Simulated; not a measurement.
# O6V2B2, B3LYP5: a self-consistent calculation at fixed positions

Program: an electronic-structure code (development build), plane waves with its own PAW datasets. The cell is strained, with displaced atoms. It was generated, and needn't be a real material. It carries a charge of -2 e.

## Input

Lengths are in Å, energies in eV and positions fractional. Keys for the starting density, mixing and convergence are left out.

```yaml
crystal:
  lattice:
    - [2.340931, 4.028979, 0.071234]
    - [-2.236632, 3.968762, 0.024442]
    - [-2.22242, 1.360665, 4.97895]
  atoms:
    - { symbol: O, position: [0.911215, 0.521909, 0.758347] }
    - { symbol: O, position: [0.602477, 0.133612, 0.783865] }
    - { symbol: O, position: [0.196355, 0.826782, 0.74932] }
    - { symbol: O, position: [0.079334, 0.428617, 0.266507] }
    - { symbol: O, position: [0.438239, 0.831434, 0.226687] }
    - { symbol: O, position: [0.763419, 0.170501, 0.269798] }
    - { symbol: V, position: [0.001257, 0.014128, 0.010331] }
    - { symbol: V, position: [0.486054, 0.036274, 0.455989] }
    - { symbol: B, position: [0.251204, 0.471625, 0.772897] }
    - { symbol: B, position: [0.729029, 0.518275, 0.255053] }
kpoints:
  mp_grid: { grid: [3, 3, 2], shift: [0, 0, 0] }
magnetization:
  spin_polarized: false
scf:
  occupations: { method: fermi_dirac }
hamiltonian:
  pseudopotentials: { kind: paw }
  xc: b3lyp5
total_charge: -2
basis:
  ecutwfc: 420
```

## Result

The hybrid ran on the mesh above. Its free energy and density were then corrected to a 5×5×4 mesh, by adding the change that a BLYP run showed between the two meshes.

- Free energy: -9534.9031 eV per cell, -953.4903 eV per atom (its zero depends on the PAW datasets)
- Valence electrons: 70
- k-points at the start of the run: 10
- Spin: not polarised

Electrons near each atom are the smooth valence density's integral over a sphere (radii in Å: O 0.95, V 1.40, B 1.15). The spheres may overlap, only waves up to 11 Å⁻¹ are summed, and the values aren't ionic charges.

| Atom | Electrons |
|---|---|
| O 1 | 5.93 |
| O 2 | 5.87 |
| O 3 | 5.95 |
| O 4 | 6.03 |
| O 5 | 6.10 |
| O 6 | 6.04 |
| V 7 | 13.25 |
| V 8 | 13.66 |
| B 9 | 4.18 |
| B 10 | 4.96 |

Long-wave Fourier components of the smooth valence density, as the integral over the cell of the density times exp(-iG·r), in electrons:

| h k l | d, Å | Re | Im |
|---|---|---|---|
| 0 0 1 | 4.985 | 1.60 | -3.56 |
| 1 0 0 | 3.907 | 1.93 | 0.75 |
| 1 1 0 | 3.839 | -1.26 | -0.12 |
| 0 1 1 | 3.794 | -2.53 | -0.98 |
| 1 1 1 | 3.559 | 10.4 | 0.67 |
| 1 0 -1 | 3.496 | 13.8 | -3.25 |
| 0 1 0 | 3.485 | 16.3 | -3.78 |
| 1 0 1 | 2.777 | 16.0 | 3.96 |
| 0 1 2 | 2.701 | 20.0 | 0.69 |
| 1 1 -1 | 2.699 | 20.4 | -3.96 |
| 0 0 2 | 2.492 | -11.1 | 5.91 |
| 1 1 2 | 2.422 | -1.71 | -4.26 |
| 0 1 -1 | 2.386 | 4.06 | 3.51 |
| 1 0 -2 | 2.366 | 1.03 | 2.16 |

This state isn't known to be the ground state.
